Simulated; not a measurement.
# Ir2O4, PBE: a self-consistent calculation at fixed positions

Program: an electronic-structure code (development build), plane waves with its own PAW datasets. The cell is a known structure type with other elements put in, at an estimated volume. It was generated, and needn't be a real material.

## Input

Lengths are in Å, energies in eV and positions fractional. Keys for the starting density, mixing and convergence are left out.

```yaml
crystal:
  lattice:
    - [4.491271, 0.0, 0.0]
    - [0.0, 4.491271, 0.0]
    - [0.0, 0.0, 3.041564]
  atoms:
    - { symbol: Ir, position: [0.0, 0.0, 0.0] }
    - { symbol: Ir, position: [0.5, 0.5, 0.5] }
    - { symbol: O, position: [0.306, 0.306, 0.0] }
    - { symbol: O, position: [0.194, 0.806, 0.5] }
    - { symbol: O, position: [0.694, 0.694, 0.0] }
    - { symbol: O, position: [0.806, 0.194, 0.5] }
kpoints:
  mp_grid: { grid: [4, 4, 6], shift: [0.5, 0.5, 0.0] }
magnetization:
  spin_polarized: false
scf:
  occupations: { method: fermi_dirac, width: 0.0287 }
  lower_state_search: "off"
hamiltonian:
  pseudopotentials: { kind: paw }
  xc: pbe
basis:
  ecutwfc: 420
```

## Result

- Free energy: -26134.9083 eV per cell, -4355.8180 eV per atom (its zero depends on the PAW datasets)
- Energy extrapolated to zero smearing: -26134.9029 eV per cell
- Valence electrons: 58
- k-points at the start of the run: 12
- Spin: not polarised

Electrons near each atom are the smooth valence density's integral over a sphere (radii in Å: Ir 1.40, O 0.95). The spheres may overlap, only waves up to 11 Å⁻¹ are summed, and the values aren't ionic charges.

| Atom | Electrons |
|---|---|
| Ir 1 | 16.85 |
| Ir 2 | 16.85 |
| O 3 | 5.83 |
| O 4 | 5.83 |
| O 5 | 5.83 |
| O 6 | 5.83 |

Long-wave Fourier components of the smooth valence density, as its integral over the cell times exp(-iG·r), in electrons:

| h k l | d, Å | Re | Im |
|---|---|---|---|
| 1 1 0 | 3.176 | 22.7 | 0.00 |
| 1 -1 0 | 3.176 | 22.7 | 0.00 |
| 0 1 1 | 2.518 | 10.9 | 0.00 |
| 0 1 -1 | 2.518 | 10.9 | 0.00 |
| 1 0 1 | 2.518 | 10.9 | 0.00 |
| 1 0 -1 | 2.518 | 10.9 | 0.00 |
| 0 2 0 | 2.246 | 3.41 | 0.00 |
| 2 0 0 | 2.246 | 3.41 | 0.00 |
| 1 1 1 | 2.197 | -11.8 | 0.00 |
| 1 1 -1 | 2.197 | -11.8 | 0.00 |
| 1 -1 1 | 2.197 | 11.8 | 0.00 |
| 1 -1 -1 | 2.197 | 11.8 | 0.00 |
| 1 2 0 | 2.009 | 7.40 | 0.00 |
| 1 -2 0 | 2.009 | -7.40 | 0.00 |

This state isn't known to be the ground state.
